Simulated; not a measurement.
# Fe2Yb4S8, a composed functional: a self-consistent calculation at fixed positions

Program: an electronic-structure code (development build), plane waves with its own PAW datasets. The cell is strained, with displaced atoms. It was generated, and needn't be a real material.

## Input

Lengths are in Å, energies in eV and positions fractional. Keys for the starting density, mixing and convergence are left out.

```yaml
crystal:
  lattice:
    - [-0.045145, 5.38069, 5.317415]
    - [5.06251, 0.091019, 5.18125]
    - [5.261036, 5.443051, -0.107506]
  atoms:
    - { symbol: Fe, position: [0.003184, 0.009177, 0.991675] }
    - { symbol: Fe, position: [0.257607, 0.251144, 0.249916] }
    - { symbol: Yb, position: [0.637018, 0.626867, 0.63312] }
    - { symbol: Yb, position: [0.130313, 0.619521, 0.632921] }
    - { symbol: Yb, position: [0.618348, 0.628353, 0.117043] }
    - { symbol: Yb, position: [0.636004, 0.122952, 0.618776] }
    - { symbol: S, position: [0.375107, 0.383314, 0.37853] }
    - { symbol: S, position: [0.382223, 0.87827, 0.876366] }
    - { symbol: S, position: [0.383847, 0.371437, 0.876795] }
    - { symbol: S, position: [0.882615, 0.373696, 0.861361] }
    - { symbol: S, position: [0.875565, 0.369175, 0.369956] }
    - { symbol: S, position: [0.877343, 0.865107, 0.861335] }
    - { symbol: S, position: [0.377856, 0.856254, 0.394269] }
    - { symbol: S, position: [0.880767, 0.897457, 0.367933] }
kpoints:
  mp_grid: { grid: [3, 3, 3], shift: [0.5, 0.5, 0.0] }
magnetization:
  spin_polarized: false
scf:
  occupations: { method: cold, width: 0.119 }
  lower_state_search: standard
hamiltonian:
  pseudopotentials: { kind: paw }
  xc: { exchange: r2scan, correlation: pbesol }
basis:
  ecutwfc: 500
```

## Result

- Free energy: -71535.4608 eV per cell, -5109.6758 eV per atom (its zero depends on the PAW datasets)
- Energy extrapolated to zero smearing: -71535.4914 eV per cell
- Valence electrons: 176
- k-points at the start of the run: 14
- Spin: not polarised

Electrons near each atom are the smooth valence density's integral over a sphere (radii in Å: Fe 1.40, Yb 1.40, S 1.32). The spheres may overlap, only waves up to 11 Å⁻¹ are summed, and the values aren't ionic charges.

| Atom | Electrons |
|---|---|
| Fe 1 | 15.50 |
| Fe 2 | 15.42 |
| Yb 3 | 22.16 |
| Yb 4 | 22.25 |
| Yb 5 | 22.17 |
| Yb 6 | 22.25 |
| S 7 | 5.53 |
| S 8 | 5.55 |
| S 9 | 5.47 |
| S 10 | 5.61 |
| S 11 | 5.46 |
| S 12 | 5.54 |
| S 13 | 5.50 |
| S 14 | 5.49 |

Long-wave Fourier components of the smooth valence density, as its integral over the cell times exp(-iG·r), in electrons:

| h k l | d, Å | Re | Im |
|---|---|---|---|
| 0 0 1 | 6.244 | -14.9 | 19.0 |
| 1 0 0 | 6.145 | -15.4 | 16.5 |
| 1 1 1 | 6.072 | -14.2 | -19.6 |
| 0 1 0 | 5.934 | -15.6 | 14.9 |
| 1 0 1 | 5.365 | -3.58 | 1.07 |
| 1 1 0 | 5.299 | 0.89 | -0.31 |
| 0 1 1 | 5.178 | -3.79 | 0.00 |
| 1 0 -1 | 3.793 | 24.9 | -3.78 |
| 2 1 1 | 3.782 | 25.3 | 2.96 |
| 1 1 2 | 3.781 | 25.5 | -0.45 |
| 0 1 -1 | 3.758 | 25.1 | 2.33 |
| 1 -1 0 | 3.672 | 24.8 | 3.64 |
| 1 2 1 | 3.620 | 24.7 | -0.20 |
| 1 0 2 | 3.256 | 33.3 | 36.4 |

This state isn't known to be the ground state.
